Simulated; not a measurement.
# La2H2Gd2, PBE: a self-consistent calculation at fixed positions

Program: an electronic-structure code (development build), plane waves with its own PAW datasets. The cell is a known structure type with other elements put in, at an estimated volume. It was generated, and needn't be a real material.

## Input

Lengths are in Å, energies in eV and positions fractional. Keys for the starting density, mixing and convergence are left out.

```yaml
crystal:
  lattice:
    - [4.47411482, 0.0, 0.0]
    - [0.0, 4.47411482, 0.0]
    - [0.0, 0.0, 6.40002917]
  atoms:
    - { symbol: La, position: [0.0, 0.5, 0.778] }
    - { symbol: La, position: [0.5, 0.0, 0.222] }
    - { symbol: H, position: [0.0, 0.0, 0.5] }
    - { symbol: H, position: [0.5, 0.5, 0.5] }
    - { symbol: Gd, position: [0.0, 0.0, 0.0], spin: 7.0 }
    - { symbol: Gd, position: [0.5, 0.5, 0.0], spin: -7.0 }
kpoints:
  mp_grid: { grid: [4, 4, 3], shift: [0.0, 0.0, 0.5] }
magnetization:
  spin_polarized: true
scf:
  occupations: { method: fermi_dirac }
hamiltonian:
  pseudopotentials: { kind: paw }
  xc: pbe
basis:
  ecutwfc: 420
```

## Result

- Free energy: -31189.5186 eV per cell, -5198.2531 eV per atom (its zero depends on the PAW datasets)
- Energy extrapolated to zero smearing: -31189.3985 eV per cell
- Valence electrons: 60
- k-points at the start of the run: 12
- Spin: collinear
- Total spin moment of the cell: about 0.0 μB

Electrons near each atom are the smooth valence density's integral over a sphere (radii in Å: La 1.40, H 0.66, Gd 1.40). The spheres may overlap, only waves up to 11 Å⁻¹ are summed, and the values aren't ionic charges. The spin moments are the program's own, from other spheres that don't overlap.

| Atom | Electrons | Spin moment, μB |
|---|---|---|
| La 1 | 8.78 | 0.00 |
| La 2 | 8.78 | 0.00 |
| H 3 | 0.56 | 0.02 |
| H 4 | 0.56 | -0.02 |
| Gd 5 | 16.63 | 6.81 |
| Gd 6 | 16.63 | -6.81 |

Long-wave Fourier components of the smooth valence density, as its integral over the cell times exp(-iG·r), in electrons:

| h k l | d, Å | Re | Im |
|---|---|---|---|
| 0 0 1 | 6.400 | 32.6 | 0.00 |
| 0 1 1 | 3.667 | 0.00 | -10.6 |
| 0 1 -1 | 3.667 | 0.00 | 10.6 |
| 1 0 1 | 3.667 | 0.00 | 10.6 |
| 1 0 -1 | 3.667 | 0.00 | -10.6 |
| 0 0 2 | 3.200 | 15.5 | 0.00 |
| 1 1 0 | 3.164 | 14.5 | 0.00 |
| 1 -1 0 | 3.164 | 14.5 | 0.00 |
| 1 1 1 | 2.836 | 17.1 | 0.00 |
| 1 1 -1 | 2.836 | 17.1 | 0.00 |
| 1 -1 1 | 2.836 | 17.1 | 0.00 |
| 1 -1 -1 | 2.836 | 17.1 | 0.00 |
| 0 1 2 | 2.603 | 0.00 | -2.36 |
| 0 1 -2 | 2.603 | 0.00 | 2.36 |

This state isn't known to be the ground state.
